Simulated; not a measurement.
# CuCl2Ca2O2, r2SCAN +U: a self-consistent calculation at fixed positions

Program: an electronic-structure code (development build), plane waves with its own PAW datasets. The cell matches entry 1550295 of the Crystallography Open Database, at 1.017 times its volume per atom.

## Input

Lengths are in Å, energies in eV and positions fractional. Keys for the starting density, mixing and convergence are left out.

```yaml
crystal:
  lattice:
    - [-1.94488716, 1.94488716, 7.55836045]
    - [1.94488716, -1.94488716, 7.55836045]
    - [1.94488716, 1.94488716, -7.55836045]
  atoms:
    - { symbol: Cu, position: [0.5, 0.5, 0.0] }
    - { symbol: Cl, position: [0.31738, 0.31738, 0.0] }
    - { symbol: Cl, position: [0.68262, 0.68262, 0.0] }
    - { symbol: Ca, position: [0.10434, 0.10434, 0.0] }
    - { symbol: Ca, position: [0.89566, 0.89566, 0.0] }
    - { symbol: O, position: [0.5, 0.0, 0.5] }
    - { symbol: O, position: [0.0, 0.5, 0.5] }
kpoints:
  mp_grid: { grid: [5, 5, 6], shift: [0.0, 0.0, 0.5] }
magnetization:
  spin_polarized: true
scf:
  occupations: { method: fermi_dirac, width: 0.0171 }
hamiltonian:
  pseudopotentials: { kind: paw }
  xc: r2scan
  hubbard:
    projectors: all-electron-ortho-atomic
    sites: [{ species: Cu, l: d, u: 2.3, j: 0.68 }]
basis:
  ecutwfc: 500
```

## Result

- Free energy: -13589.4783 eV per cell, -1941.3540 eV per atom (its zero depends on the PAW datasets)
- Energy extrapolated to zero smearing: -13589.4780 eV per cell
- Valence electrons: 65
- k-points at the start of the run: 45
- Spin: collinear
- Total spin moment of the cell: about 0.6 μB

Electrons near each atom are the smooth valence density's integral over a sphere (radii in Å: Cu 1.40, Cl 1.28, Ca 1.40, O 0.95). The spheres may overlap, only waves up to 11 Å⁻¹ are summed, and the values aren't ionic charges. The spin moments are the program's own, from other spheres that don't overlap.

| Atom | Electrons | Spin moment, μB |
|---|---|---|
| Cu 1 | 19.15 | 0.47 |
| Cl 2 | 6.26 | 0.00 |
| Cl 3 | 6.26 | 0.00 |
| Ca 4 | 8.40 | 0.00 |
| Ca 5 | 8.40 | 0.00 |
| O 6 | 5.72 | 0.08 |
| O 7 | 5.72 | 0.08 |

Eigenvalues of the Hubbard occupation matrices (spin up; spin down):

- Cu 1 3d: 0.94 0.98 1.00 1.00 1.00; 0.51 0.97 1.00 1.00 1.00

Long-wave Fourier components of the smooth valence density, as its integral over the cell times exp(-iG·r), in electrons:

| h k l | d, Å | Re | Im |
|---|---|---|---|
| 1 1 -1 | 7.558 | 25.8 | 0.00 |
| 2 2 -2 | 3.779 | 13.5 | 0.00 |
| 0 1 0 | 3.767 | -9.07 | 0.00 |
| 0 1 -1 | 3.767 | -9.07 | 0.00 |
| 1 0 0 | 3.767 | -9.07 | 0.00 |
| 1 0 -1 | 3.767 | -9.07 | 0.00 |
| 1 2 -2 | 3.079 | -11.9 | 0.00 |
| 1 2 -1 | 3.079 | -11.9 | 0.00 |
| 2 1 -2 | 3.079 | -11.9 | 0.00 |
| 2 1 -1 | 3.079 | -11.9 | 0.00 |
| 0 0 1 | 2.751 | 21.9 | 0.00 |
| 1 -1 0 | 2.751 | 21.9 | 0.00 |
| 0 2 -1 | 2.585 | 4.23 | 0.00 |
| 1 1 0 | 2.585 | 4.23 | 0.00 |

This state isn't known to be the ground state.
